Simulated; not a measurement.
# Sn4S6, HSE06: a self-consistent calculation at fixed positions

Program: an electronic-structure code (development build), plane waves with its own PAW datasets. The cell is a known structure type with other elements put in, at an estimated volume. It was generated, and needn't be a real material. It carries a charge of +1 e.

## Input

Lengths are in Å, energies in eV and positions fractional. Keys for the starting density, mixing and convergence are left out.

```yaml
crystal:
  lattice:
    - [0.0, 6.711587, 0.0]
    - [5.828429, -3.355794, 0.0]
    - [3.813819, 0.0, -6.30482]
  atoms:
    - { symbol: Sn, position: [0.44447, 0.08426, 0.87488] }
    - { symbol: Sn, position: [0.63979, 0.08426, 0.37488] }
    - { symbol: Sn, position: [0.13232, 0.40052, 0.88441] }
    - { symbol: Sn, position: [0.2682, 0.40052, 0.38441] }
    - { symbol: S, position: [0.0811, 0.99, 0.0162] }
    - { symbol: S, position: [0.9089, 0.99, 0.5162] }
    - { symbol: S, position: [0.2453, 0.6756, 0.5001] }
    - { symbol: S, position: [0.4303, 0.6756, 0.0001] }
    - { symbol: S, position: [0.7581, 0.3482, 0.9916] }
    - { symbol: S, position: [0.5901, 0.3482, 0.4916] }
kpoints:
  mp_grid: { grid: [2, 2, 2], shift: [0, 0, 0] }
magnetization:
  spin_polarized: false
scf:
  occupations: { method: cold, width: 0.032 }
hamiltonian:
  pseudopotentials: { kind: paw }
  xc: hse06
total_charge: 1
basis:
  ecutwfc: 420
```

## Result

The hybrid ran on the mesh above. Its free energy and density were then corrected to a 3×4×3 mesh, by adding the change that a PBE run showed between the two meshes.

- Free energy: -29534.9061 eV per cell, -2953.4906 eV per atom (its zero depends on the PAW datasets)
- Valence electrons: 91
- k-points at the start of the run: 6
- Spin: not polarised

Electrons near each atom are the smooth valence density's integral over a sphere (radii in Å: Sn 1.40, S 1.32). The spheres may overlap, only waves up to 11 Å⁻¹ are summed, and the values aren't ionic charges.

| Atom | Electrons |
|---|---|
| Sn 1 | 12.43 |
| Sn 2 | 12.43 |
| Sn 3 | 12.42 |
| Sn 4 | 12.42 |
| S 5 | 5.42 |
| S 6 | 5.42 |
| S 7 | 5.43 |
| S 8 | 5.43 |
| S 9 | 5.42 |
| S 10 | 5.42 |

Long-wave Fourier components of the smooth valence density, as the integral over the cell of the density times exp(-iG·r), in electrons:

| h k l | d, Å | Re | Im |
|---|---|---|---|
| 1 0 0 | 5.568 | -11.3 | -14.1 |
| 1 -1 0 | 5.568 | -11.3 | 14.1 |
| 0 1 0 | 4.987 | 1.01 | -22.7 |
| 1 0 1 | 4.942 | 10.2 | -2.87 |
| 1 -1 -1 | 4.942 | -10.2 | -2.87 |
| 1 0 -1 | 3.679 | -1.79 | -8.66 |
| 1 -1 1 | 3.679 | 1.79 | -8.66 |
| 0 1 2 | 3.652 | 18.7 | -0.94 |
| 1 1 1 | 3.363 | -0.05 | -27.4 |
| 1 -2 -1 | 3.363 | 0.05 | -27.4 |
| 2 -1 0 | 3.356 | 26.2 | 0.00 |
| 1 -1 -2 | 3.163 | 11.0 | 11.0 |
| 1 0 2 | 3.163 | 11.0 | -11.0 |
| 0 0 2 | 3.152 | 19.0 | 33.1 |

This state isn't known to be the ground state.
